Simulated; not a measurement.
# Dy2Sc2O8, a composed functional: a self-consistent calculation at fixed positions

Program: an electronic-structure code (development build), plane waves with its own PAW datasets. The cell is a known structure type with other elements put in, at an estimated volume. It was generated, and needn't be a real material.

## Input

Lengths are in Å, energies in eV and positions fractional. Keys for the starting density, mixing and convergence are left out.

```yaml
crystal:
  lattice:
    - [5.235315, 0.0, 0.0]
    - [0.0, 6.312262, 0.0]
    - [0.0, 0.0, 5.481031]
  atoms:
    - { symbol: Dy, position: [0.5, 0.6744, 0.25] }
    - { symbol: Dy, position: [0.5, 0.3256, 0.75] }
    - { symbol: Sc, position: [0.0, 0.1799, 0.25] }
    - { symbol: Sc, position: [0.0, 0.8201, 0.75] }
    - { symbol: O, position: [0.2159, 0.105, 0.566] }
    - { symbol: O, position: [0.7841, 0.105, 0.934] }
    - { symbol: O, position: [0.7841, 0.895, 0.434] }
    - { symbol: O, position: [0.2159, 0.895, 0.066] }
    - { symbol: O, position: [0.2538, 0.3744, 0.1096] }
    - { symbol: O, position: [0.7462, 0.3744, 0.3904] }
    - { symbol: O, position: [0.7462, 0.6256, 0.8904] }
    - { symbol: O, position: [0.2538, 0.6256, 0.6096] }
kpoints:
  mp_grid: { grid: [4, 3, 4], shift: [0.0, 0.5, 0.0] }
magnetization:
  spin_polarized: false
scf:
  occupations: { method: fermi_dirac, width: 0.0547 }
  lower_state_search: "off"
hamiltonian:
  pseudopotentials: { kind: paw }
  xc: { exchange: { pbe: 0.16, rpw86: 0.84 }, correlation: lda }
total_charge: -2
basis:
  ecutwfc: 420
```

## Result

- Free energy: -30457.3174 eV per cell, -2538.1098 eV per atom (its zero depends on the PAW datasets)
- Energy extrapolated to zero smearing: -30457.2157 eV per cell
- Valence electrons: 112
- k-points at the start of the run: 20
- Spin: not polarised

Electrons near each atom are the smooth valence density's integral over a sphere (radii in Å: Dy 1.40, Sc 1.40, O 0.95). The spheres may overlap, only waves up to 11 Å⁻¹ are summed, and the values aren't ionic charges.

| Atom | Electrons |
|---|---|
| Dy 1 | 17.88 |
| Dy 2 | 17.88 |
| Sc 3 | 10.14 |
| Sc 4 | 10.14 |
| O 5 | 5.66 |
| O 6 | 5.66 |
| O 7 | 5.66 |
| O 8 | 5.66 |
| O 9 | 5.70 |
| O 10 | 5.70 |
| O 11 | 5.70 |
| O 12 | 5.70 |

Long-wave Fourier components of the smooth valence density, as its integral over the cell times exp(-iG·r), in electrons:

| h k l | d, Å | Re | Im |
|---|---|---|---|
| 0 1 0 | 6.312 | -6.01 | 0.00 |
| 1 0 0 | 5.235 | -11.3 | 0.00 |
| 0 1 1 | 4.139 | 8.31 | 0.00 |
| 0 1 -1 | 4.139 | -8.31 | 0.00 |
| 1 1 0 | 4.030 | 24.0 | 0.00 |
| 1 -1 0 | 4.030 | 24.0 | 0.00 |
| 1 1 1 | 3.247 | -34.4 | 0.00 |
| 1 1 -1 | 3.247 | 34.4 | 0.00 |
| 1 -1 1 | 3.247 | 34.4 | 0.00 |
| 1 -1 -1 | 3.247 | -34.4 | 0.00 |
| 0 2 0 | 3.156 | -19.0 | 0.00 |
| 0 0 2 | 2.740 | -20.4 | 0.00 |
| 0 2 1 | 2.735 | -10.6 | 0.00 |
| 0 2 -1 | 2.735 | 10.6 | 0.00 |

This state isn't known to be the ground state.
